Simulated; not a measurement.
# PbF3Cs, LDA: a self-consistent calculation at fixed positions

Program: an electronic-structure code (development build), plane waves with its own PAW datasets. The cell is a slab in vacuum. It was generated, and needn't be a real material.

## Input

Lengths are in Å, energies in eV and positions fractional. Keys for the starting density, mixing and convergence are left out.

```yaml
crystal:
  lattice:
    - [4.784919, 0.0, 0.0]
    - [0.218814, -4.67511, 0.0]
    - [0.0, 0.0, 19.79829039]
  atoms:
    - { symbol: Pb, position: [0.002972, 0.988343, 0.43069249] }
    - { symbol: F, position: [0.994851, 0.529096, 0.42936478] }
    - { symbol: F, position: [0.521794, 0.027676, 0.42933] }
    - { symbol: F, position: [0.03528, 0.951009, 0.57067] }
    - { symbol: Cs, position: [0.473217, 0.466721, 0.54456452] }
kpoints:
  mp_grid: { grid: [4, 4, 1], shift: [0.0, 0.0, 0.0] }
magnetization:
  spin_polarized: false
scf:
  occupations: { method: cold, width: 0.1998 }
  lower_state_search: "off"
hamiltonian:
  pseudopotentials: { kind: paw }
  xc: lda
efield:
  axis: 3
  dipole_correction: true
basis:
  ecutwfc: 420
```

## Result

- Free energy: -19491.0558 eV per cell, -3898.2112 eV per atom (its zero depends on the PAW datasets)
- Energy extrapolated to zero smearing: -19491.0558 eV per cell
- Valence electrons: 44
- k-points at the start of the run: 10
- Spin: not polarised

Electrons near each atom are the smooth valence density's integral over a sphere (radii in Å: Pb 1.40, F 0.96, Cs 1.40). The spheres may overlap, only waves up to 11 Å⁻¹ are summed, and the values aren't ionic charges.

| Atom | Electrons |
|---|---|
| Pb 1 | 11.85 |
| F 2 | 6.67 |
| F 3 | 6.64 |
| F 4 | 6.58 |
| Cs 5 | 6.66 |

Long-wave Fourier components of the smooth valence density, as its integral over the cell times exp(-iG·r), in electrons:

| h k l | d, Å | Re | Im |
|---|---|---|---|
| 0 0 1 | 19.798 | -39.8 | -6.36 |
| 0 0 2 | 9.899 | 28.2 | 11.0 |
| 0 0 3 | 6.599 | -12.5 | -12.8 |
| 0 0 4 | 4.950 | -3.36 | 11.6 |
| 1 0 0 | 4.780 | 11.3 | -1.50 |
| 0 1 0 | 4.675 | 11.1 | 1.62 |
| 1 0 1 | 4.646 | -8.65 | -1.60 |
| 1 0 -1 | 4.646 | -11.2 | 4.36 |
| 0 1 1 | 4.550 | -9.99 | -4.37 |
| 0 1 -1 | 4.550 | -9.50 | 1.56 |
| 1 0 2 | 4.304 | 3.83 | 4.17 |
| 1 0 -2 | 4.304 | 8.28 | -6.30 |
| 0 1 2 | 4.227 | 6.38 | 6.01 |
| 0 1 -2 | 4.227 | 5.53 | -4.38 |

This state isn't known to be the ground state.
